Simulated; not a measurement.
# O6Sr2B2Ca, RPBE: a self-consistent calculation at fixed positions

Program: an electronic-structure code (development build), plane waves with its own PAW datasets. The cell is a known structure type with other elements put in, then strained and with its atoms displaced. It was generated, and needn't be a real material.

## Input

Lengths are in Å, energies in eV and positions fractional. Keys for the starting density, mixing and convergence are left out.

```yaml
crystal:
  lattice:
    - [-0.011182, 5.240723, -0.006308]
    - [4.667127, -2.630279, 0.013147]
    - [-1.529698, 2.630293, -5.582774]
  atoms:
    - { symbol: O, position: [0.288968, 0.378246, 0.814339] }
    - { symbol: O, position: [0.714962, 0.616388, 0.177974] }
    - { symbol: Sr, position: [0.196792, 0.735593, 0.312819] }
    - { symbol: Sr, position: [0.784839, 0.261721, 0.689295] }
    - { symbol: O, position: [0.291417, 0.756981, 0.727025] }
    - { symbol: O, position: [0.256995, 0.240232, 0.277203] }
    - { symbol: O, position: [0.695475, 0.243133, 0.284906] }
    - { symbol: O, position: [0.733105, 0.767323, 0.721405] }
    - { symbol: B, position: [0.435194, 0.643581, 0.759259] }
    - { symbol: B, position: [0.559017, 0.379206, 0.247711] }
    - { symbol: Ca, position: [0.984627, 0.994735, 0.000403] }
kpoints:
  mp_grid: { grid: [4, 4, 3], shift: [0.5, 0.5, 0.5] }
magnetization:
  spin_polarized: false
scf:
  occupations: { method: gaussian, width: 0.0227 }
  lower_state_search: "off"
hamiltonian:
  pseudopotentials: { kind: paw }
  xc: rpbe
basis:
  ecutwfc: 420
```

## Result

- Free energy: -12667.4381 eV per cell, -1151.5853 eV per atom (its zero depends on the PAW datasets)
- Energy extrapolated to zero smearing: -12667.4381 eV per cell
- Valence electrons: 72
- k-points at the start of the run: 24
- Spin: not polarised

Electrons near each atom are the smooth valence density's integral over a sphere (radii in Å: O 0.95, Sr 1.40, B 1.15, Ca 1.40). The spheres may overlap, only waves up to 11 Å⁻¹ are summed, and the values aren't ionic charges.

| Atom | Electrons |
|---|---|
| O 1 | 5.89 |
| O 2 | 5.99 |
| Sr 3 | 8.02 |
| Sr 4 | 8.03 |
| O 5 | 5.99 |
| O 6 | 5.93 |
| O 7 | 5.90 |
| O 8 | 5.97 |
| B 9 | 6.19 |
| B 10 | 6.07 |
| Ca 11 | 8.83 |

Long-wave Fourier components of the smooth valence density, as its integral over the cell times exp(-iG·r), in electrons:

| h k l | d, Å | Re | Im |
|---|---|---|---|
| 0 0 1 | 5.576 | 3.21 | 0.21 |
| 0 1 0 | 4.494 | -2.88 | 0.20 |
| 1 -1 1 | 4.415 | 0.34 | 0.15 |
| 1 0 0 | 4.396 | 0.99 | 0.70 |
| 0 1 -1 | 4.066 | 9.12 | 0.14 |
| 1 -1 0 | 4.014 | 5.05 | -0.15 |
| 1 0 1 | 4.010 | 4.51 | -0.22 |
| 0 1 1 | 3.118 | -2.55 | 1.05 |
| 1 -1 2 | 3.088 | 5.07 | -0.44 |
| 1 0 -1 | 3.077 | 4.29 | 0.96 |
| 0 0 2 | 2.788 | -25.1 | 0.39 |
| 0 1 -2 | 2.714 | 5.59 | 0.13 |
| 1 0 2 | 2.702 | 21.6 | 1.03 |
| 1 -1 -1 | 2.700 | 22.4 | 0.71 |

This state isn't known to be the ground state.
